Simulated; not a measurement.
# Cs2Ho2Zn2Te6, r2SCAN: a self-consistent calculation at fixed positions

Program: an electronic-structure code (development build), plane waves with its own PAW datasets. The cell matches entry 4312035 of the Crystallography Open Database, at 1.006 times its volume per atom.

## Input

Lengths are in Å, energies in eV and positions fractional. Keys for the starting density, mixing and convergence are left out.

```yaml
crystal:
  lattice:
    - [2.19245217, 8.3773206, 0.0]
    - [2.19245217, -8.3773206, 0.0]
    - [0.0, 0.0, -11.60530198]
  atoms:
    - { symbol: Cs, position: [0.74448, 0.25552, 0.75] }
    - { symbol: Cs, position: [0.25552, 0.74448, 0.25] }
    - { symbol: Ho, position: [0.0, 0.0, 0.0] }
    - { symbol: Ho, position: [0.0, 0.0, 0.5] }
    - { symbol: Zn, position: [0.46034, 0.53966, 0.75] }
    - { symbol: Zn, position: [0.53966, 0.46034, 0.25] }
    - { symbol: Te, position: [0.3776, 0.6224, 0.94405] }
    - { symbol: Te, position: [0.6224, 0.3776, 0.44405] }
    - { symbol: Te, position: [0.6224, 0.3776, 0.05595] }
    - { symbol: Te, position: [0.3776, 0.6224, 0.55595] }
    - { symbol: Te, position: [0.05887, 0.94113, 0.75] }
    - { symbol: Te, position: [0.94113, 0.05887, 0.25] }
kpoints:
  mp_grid: { grid: [4, 4, 2], shift: [0.0, 0.0, 0.5] }
magnetization:
  spin_polarized: false
scf:
  occupations: { method: gaussian, width: 0.1005 }
  lower_state_search: standard
hamiltonian:
  pseudopotentials: { kind: paw }
  xc: r2scan
basis:
  ecutwfc: 500
```

## Result

- Free energy: -82662.7140 eV per cell, -6888.5595 eV per atom (its zero depends on the PAW datasets)
- Energy extrapolated to zero smearing: -82662.5849 eV per cell
- Valence electrons: 180
- k-points at the start of the run: 7
- Spin: not polarised

Electrons near each atom are the smooth valence density's integral over a sphere (radii in Å: Cs 1.40, Ho 1.40, Zn 1.40, Te 1.40). The spheres may overlap, only waves up to 11 Å⁻¹ are summed, and the values aren't ionic charges.

| Atom | Electrons |
|---|---|
| Cs 1 | 6.69 |
| Cs 2 | 6.69 |
| Ho 3 | 18.83 |
| Ho 4 | 18.83 |
| Zn 5 | 11.21 |
| Zn 6 | 11.21 |
| Te 7 | 14.21 |
| Te 8 | 14.21 |
| Te 9 | 14.21 |
| Te 10 | 14.21 |
| Te 11 | 14.22 |
| Te 12 | 14.22 |

Long-wave Fourier components of the smooth valence density, as its integral over the cell times exp(-iG·r), in electrons:

| h k l | d, Å | Re | Im |
|---|---|---|---|
| 1 -1 0 | 8.377 | 67.5 | 0.00 |
| 1 -1 1 | 6.793 | -10.0 | 0.00 |
| 1 -1 -1 | 6.793 | 10.0 | 0.00 |
| 0 0 2 | 5.803 | 16.6 | 0.00 |
| 1 -1 2 | 4.770 | 9.73 | 0.00 |
| 1 -1 -2 | 4.770 | 9.73 | 0.00 |
| 0 1 0 | 4.242 | 1.03 | 0.00 |
| 1 0 0 | 4.242 | 1.03 | 0.00 |
| 2 -2 0 | 4.189 | 7.02 | 0.00 |
| 0 1 1 | 3.984 | -15.0 | 0.00 |
| 0 1 -1 | 3.984 | 15.0 | 0.00 |
| 1 0 1 | 3.984 | 15.0 | 0.00 |
| 1 0 -1 | 3.984 | -15.0 | 0.00 |
| 2 -2 1 | 3.940 | 4.71 | 0.00 |

This state isn't known to be the ground state.
